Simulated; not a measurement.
# LaCuBr3, PBE: a self-consistent calculation at fixed positions

Program: an electronic-structure code (development build), plane waves with its own PAW datasets. The cell is a known structure type with other elements put in, at an estimated volume. It was generated, and needn't be a real material.

## Input

Lengths are in Å, energies in eV and positions fractional. Keys for the starting density, mixing and convergence are left out.

```yaml
crystal:
  lattice:
    - [0.0, 4.854942, 0.0]
    - [4.854942, 0.0, 0.0]
    - [2.427471, 2.427471, -5.920746]
  atoms:
    - { symbol: La, position: [0.1336, 0.1336, 0.7328] }
    - { symbol: Cu, position: [0.5204, 0.5204, 0.9592] }
    - { symbol: Br, position: [0.8827, 0.3827, 0.2346] }
    - { symbol: Br, position: [0.3827, 0.8827, 0.2346] }
    - { symbol: Br, position: [0.7515, 0.7515, 0.497] }
kpoints:
  mp_grid: { grid: [4, 4, 3], shift: [0.5, 0.5, 0.5] }
magnetization:
  spin_polarized: false
scf:
  occupations: { method: fermi_dirac }
  lower_state_search: "off"
hamiltonian:
  pseudopotentials: { kind: paw }
  xc: pbe
basis:
  ecutwfc: 420
```

## Result

- Free energy: -21226.0931 eV per cell, -4245.2186 eV per atom (its zero depends on the PAW datasets)
- Energy extrapolated to zero smearing: -21226.0043 eV per cell
- Valence electrons: 51
- k-points at the start of the run: 16
- Spin: not polarised

Electrons near each atom are the smooth valence density's integral over a sphere (radii in Å: La 1.40, Cu 1.40, Br 1.40). The spheres may overlap, only waves up to 11 Å⁻¹ are summed, and the values aren't ionic charges.

| Atom | Electrons |
|---|---|
| La 1 | 8.04 |
| Cu 2 | 18.02 |
| Br 3 | 6.04 |
| Br 4 | 6.04 |
| Br 5 | 6.05 |

Long-wave Fourier components of the smooth valence density, as its integral over the cell times exp(-iG·r), in electrons:

| h k l | d, Å | Re | Im |
|---|---|---|---|
| 0 0 1 | 5.921 | 11.7 | 1.01 |
| 0 1 0 | 4.492 | -12.2 | 2.09 |
| 0 1 1 | 4.492 | -12.2 | -2.09 |
| 1 0 0 | 4.492 | -12.2 | 2.09 |
| 1 0 1 | 4.492 | -12.2 | -2.09 |
| 1 1 1 | 3.433 | 16.6 | 0.00 |
| 1 -1 0 | 3.433 | 16.6 | 0.00 |
| 0 1 2 | 3.063 | -17.0 | -0.19 |
| 0 1 -1 | 3.063 | -17.0 | 0.19 |
| 1 0 2 | 3.063 | -17.0 | -0.19 |
| 1 0 -1 | 3.063 | -17.0 | 0.19 |
| 1 1 0 | 2.970 | 10.2 | -13.2 |
| 1 1 2 | 2.970 | 10.2 | 13.2 |
| 1 -1 1 | 2.970 | 10.2 | 13.2 |

This state isn't known to be the ground state.
